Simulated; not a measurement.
# Au2ZnIn, a composed functional: a self-consistent calculation at fixed positions

Program: an electronic-structure code (development build), plane waves with its own PAW datasets. The cell is a known structure type with other elements put in, then strained and with its atoms displaced. It was generated, and needn't be a real material.

## Input

Lengths are in Å, energies in eV and positions fractional. Keys for the starting density, mixing and convergence are left out.

```yaml
crystal:
  lattice:
    - [0.003457, 3.417411, 3.446849]
    - [3.438182, 0.006085, 3.444221]
    - [3.43134, 3.407941, 0.012927]
  atoms:
    - { symbol: Au, position: [0.173467, 0.304345, 0.178712] }
    - { symbol: Au, position: [0.83489, 0.812523, 0.699393] }
    - { symbol: Zn, position: [0.418926, 0.522013, 0.618208] }
    - { symbol: In, position: [0.875206, 0.037331, 0.05989] }
kpoints:
  mp_grid: { grid: [5, 5, 5], shift: [0.5, 0.5, 0.0] }
magnetization:
  spin_polarized: false
scf:
  occupations: { method: methfessel_paxton, width: 0.1757 }
  lower_state_search: "off"
hamiltonian:
  pseudopotentials: { kind: paw }
  xc:
    exchange: { pbe: { weight: 1.0, kappa: 1.052, mu: 0.1278 } }
    correlation: pbe
basis:
  ecutwfc: 420
```

## Result

- Free energy: -34801.1091 eV per cell, -8700.2773 eV per atom (its zero depends on the PAW datasets)
- Energy extrapolated to zero smearing: -34801.1089 eV per cell
- Valence electrons: 63
- k-points at the start of the run: 63
- Spin: not polarised

Electrons near each atom are the smooth valence density's integral over a sphere (radii in Å: Au 1.40, Zn 1.40, In 1.40). The spheres may overlap, only waves up to 11 Å⁻¹ are summed, and the values aren't ionic charges.

| Atom | Electrons |
|---|---|
| Au 1 | 17.96 |
| Au 2 | 17.95 |
| Zn 3 | 11.50 |
| In 4 | 11.54 |

Long-wave Fourier components of the smooth valence density, as its integral over the cell times exp(-iG·r), in electrons:

| h k l | d, Å | Re | Im |
|---|---|---|---|
| 1 1 1 | 3.966 | -15.9 | 5.23 |
| 1 0 0 | 3.961 | 12.0 | 1.44 |
| 0 1 0 | 3.957 | 0.17 | -1.09 |
| 0 0 1 | 3.946 | 3.27 | 3.77 |
| 1 1 0 | 3.439 | -5.19 | 16.3 |
| 0 1 1 | 3.433 | -13.3 | -12.2 |
| 1 0 1 | 3.410 | -4.04 | -6.37 |
| 1 2 1 | 2.433 | 26.6 | -9.57 |
| 2 1 1 | 2.427 | 19.1 | 5.65 |
| 1 0 -1 | 2.426 | 20.0 | 5.79 |
| 1 -1 0 | 2.420 | 24.5 | 15.1 |
| 1 1 2 | 2.418 | 22.6 | -2.49 |
| 0 1 -1 | 2.416 | 25.4 | -7.60 |
| 2 2 1 | 2.076 | 9.52 | -2.08 |

This state isn't known to be the ground state.
